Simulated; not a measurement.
# Eu4Ge4Pt4, PBE: a self-consistent calculation at fixed positions

Program: an electronic-structure code (development build), plane waves with its own PAW datasets. The cell is disordered. It was generated, and needn't be a real material.

## Input

Lengths are in Å, energies in eV and positions fractional. Keys for the starting density, mixing and convergence are left out.

```yaml
crystal:
  lattice:
    - [7.271722, 1.032567, -2.42369]
    - [-1.052693, 5.715238, 0.001767]
    - [0.704045, -0.135668, 7.334135]
  atoms:
    - { symbol: Eu, position: [0.21639, 0.546172, 0.11784] }
    - { symbol: Eu, position: [0.672196, 0.428944, 0.291932] }
    - { symbol: Eu, position: [0.741515, 0.80669, 0.943801] }
    - { symbol: Eu, position: [0.227945, 0.031898, 0.431053] }
    - { symbol: Ge, position: [0.85077, 0.312347, 0.955286] }
    - { symbol: Ge, position: [0.70582, 0.936709, 0.432449] }
    - { symbol: Ge, position: [0.455193, 0.98343, 0.140354] }
    - { symbol: Ge, position: [0.977967, 0.735941, 0.618578] }
    - { symbol: Pt, position: [0.122301, 0.035448, 0.945367] }
    - { symbol: Pt, position: [0.961241, 0.275006, 0.636741] }
    - { symbol: Pt, position: [0.378749, 0.61835, 0.678412] }
    - { symbol: Pt, position: [0.468756, 0.195983, 0.826704] }
kpoints:
  mp_grid: { grid: [3, 3, 3], shift: [0.5, 0.5, 0.5] }
magnetization:
  spin_polarized: false
scf:
  occupations: { method: fermi_dirac }
  lower_state_search: "off"
hamiltonian:
  pseudopotentials: { kind: paw }
  xc: pbe
basis:
  ecutwfc: 420
```

## Result

- Free energy: -102315.0632 eV per cell, -8526.2553 eV per atom (its zero depends on the PAW datasets)
- Energy extrapolated to zero smearing: -102313.3003 eV per cell
- Valence electrons: 196
- k-points at the start of the run: 14
- Spin: not polarised

Electrons near each atom are the smooth valence density's integral over a sphere (radii in Å: Eu 1.40, Ge 1.40, Pt 1.40). The spheres may overlap, only waves up to 11 Å⁻¹ are summed, and the values aren't ionic charges.

| Atom | Electrons |
|---|---|
| Eu 1 | 14.69 |
| Eu 2 | 14.74 |
| Eu 3 | 14.71 |
| Eu 4 | 14.68 |
| Ge 5 | 12.84 |
| Ge 6 | 12.81 |
| Ge 7 | 12.96 |
| Ge 8 | 12.72 |
| Pt 9 | 16.84 |
| Pt 10 | 16.82 |
| Pt 11 | 16.68 |
| Pt 12 | 16.73 |

Long-wave Fourier components of the smooth valence density, as its integral over the cell times exp(-iG·r), in electrons:

| h k l | d, Å | Re | Im |
|---|---|---|---|
| 1 0 0 | 7.528 | 1.55 | -2.24 |
| 0 0 1 | 7.174 | 12.2 | 18.7 |
| 1 0 -1 | 5.903 | -10.1 | -17.5 |
| 0 1 0 | 5.801 | 17.0 | -7.68 |
| 1 -1 0 | 4.706 | -5.02 | -1.98 |
| 1 0 1 | 4.690 | -2.73 | 13.1 |
| 0 1 -1 | 4.614 | -2.48 | -6.74 |
| 1 1 0 | 4.491 | -0.18 | -11.4 |
| 0 1 1 | 4.415 | 7.21 | -10.9 |
| 1 -1 -1 | 4.139 | 4.94 | -11.9 |
| 1 1 -1 | 4.136 | -1.61 | -6.07 |
| 2 0 0 | 3.764 | -7.48 | 5.93 |
| 1 -1 1 | 3.758 | -11.6 | 7.54 |
| 2 0 -1 | 3.695 | 26.8 | -38.3 |

This state isn't known to be the ground state.
